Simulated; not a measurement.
# Ir6Sn5B2, PBE: a self-consistent calculation at fixed positions

Program: an electronic-structure code (development build), plane waves with its own PAW datasets. The cell is strained, with displaced atoms. It was generated, and needn't be a real material.

## Input

Lengths are in Å, energies in eV and positions fractional. Keys for the starting density, mixing and convergence are left out.

```yaml
crystal:
  lattice:
    - [6.500332, 0.29263, 0.097743]
    - [-2.996741, 5.406958, -0.02562]
    - [0.082943, 0.022783, 5.288824]
  atoms:
    - { symbol: Ir, position: [0.301943, 0.003775, 0.240353] }
    - { symbol: Ir, position: [0.751305, 0.738367, 0.75773] }
    - { symbol: Ir, position: [0.997644, 0.240277, 0.265423] }
    - { symbol: Ir, position: [0.286247, 0.044857, 0.742715] }
    - { symbol: Ir, position: [0.744911, 0.76273, 0.217764] }
    - { symbol: Ir, position: [0.946695, 0.230819, 0.781429] }
    - { symbol: Sn, position: [0.377784, 0.662531, 0.485228] }
    - { symbol: Sn, position: [0.677328, 0.33332, 0.559062] }
    - { symbol: Sn, position: [0.003164, 0.579431, 0.010868] }
    - { symbol: Sn, position: [0.634249, 0.01875, 0.018027] }
    - { symbol: Sn, position: [0.413096, 0.417291, 0.031616] }
    - { symbol: B, position: [0.034806, 0.023229, 0.027857] }
    - { symbol: B, position: [0.993876, 0.009896, 0.527486] }
kpoints:
  mp_grid: { grid: [3, 3, 4], shift: [0.0, 0.0, 0.0] }
magnetization:
  spin_polarized: false
scf:
  occupations: { method: fermi_dirac }
  lower_state_search: "off"
hamiltonian:
  pseudopotentials: { kind: paw }
  xc: pbe
basis:
  ecutwfc: 420
```

## Result

- Free energy: -102037.9245 eV per cell, -7849.0711 eV per atom (its zero depends on the PAW datasets)
- Energy extrapolated to zero smearing: -102037.8663 eV per cell
- Valence electrons: 178
- k-points at the start of the run: 19
- Spin: not polarised

Electrons near each atom are the smooth valence density's integral over a sphere (radii in Å: Ir 1.40, Sn 1.40, B 1.15). The spheres may overlap, only waves up to 11 Å⁻¹ are summed, and the values aren't ionic charges.

| Atom | Electrons |
|---|---|
| Ir 1 | 16.47 |
| Ir 2 | 16.67 |
| Ir 3 | 16.88 |
| Ir 4 | 16.44 |
| Ir 5 | 16.89 |
| Ir 6 | 17.11 |
| Sn 7 | 12.43 |
| Sn 8 | 12.69 |
| Sn 9 | 12.83 |
| Sn 10 | 13.53 |
| Sn 11 | 12.78 |
| B 12 | 3.83 |
| B 13 | 3.52 |

Long-wave Fourier components of the smooth valence density, as its integral over the cell times exp(-iG·r), in electrons:

| h k l | d, Å | Re | Im |
|---|---|---|---|
| 1 0 0 | 5.825 | 5.01 | 10.6 |
| 0 1 0 | 5.536 | 15.1 | -6.52 |
| 1 -1 0 | 5.383 | 10.9 | 5.09 |
| 0 0 1 | 5.287 | 17.0 | -1.15 |
| 1 0 1 | 3.976 | -0.85 | 5.61 |
| 1 0 -1 | 3.857 | 14.7 | 2.25 |
| 0 1 1 | 3.836 | 8.72 | -1.63 |
| 1 -1 1 | 3.814 | 10.6 | 0.38 |
| 0 1 -1 | 3.811 | -2.70 | 1.93 |
| 1 -1 -1 | 3.731 | -4.45 | 2.06 |
| 1 1 0 | 3.339 | -13.5 | -25.0 |
| 2 -1 0 | 3.239 | -21.5 | 26.0 |
| 1 -2 0 | 3.089 | -10.1 | -26.9 |
| 2 0 0 | 2.913 | -9.87 | 16.1 |

This state isn't known to be the ground state.
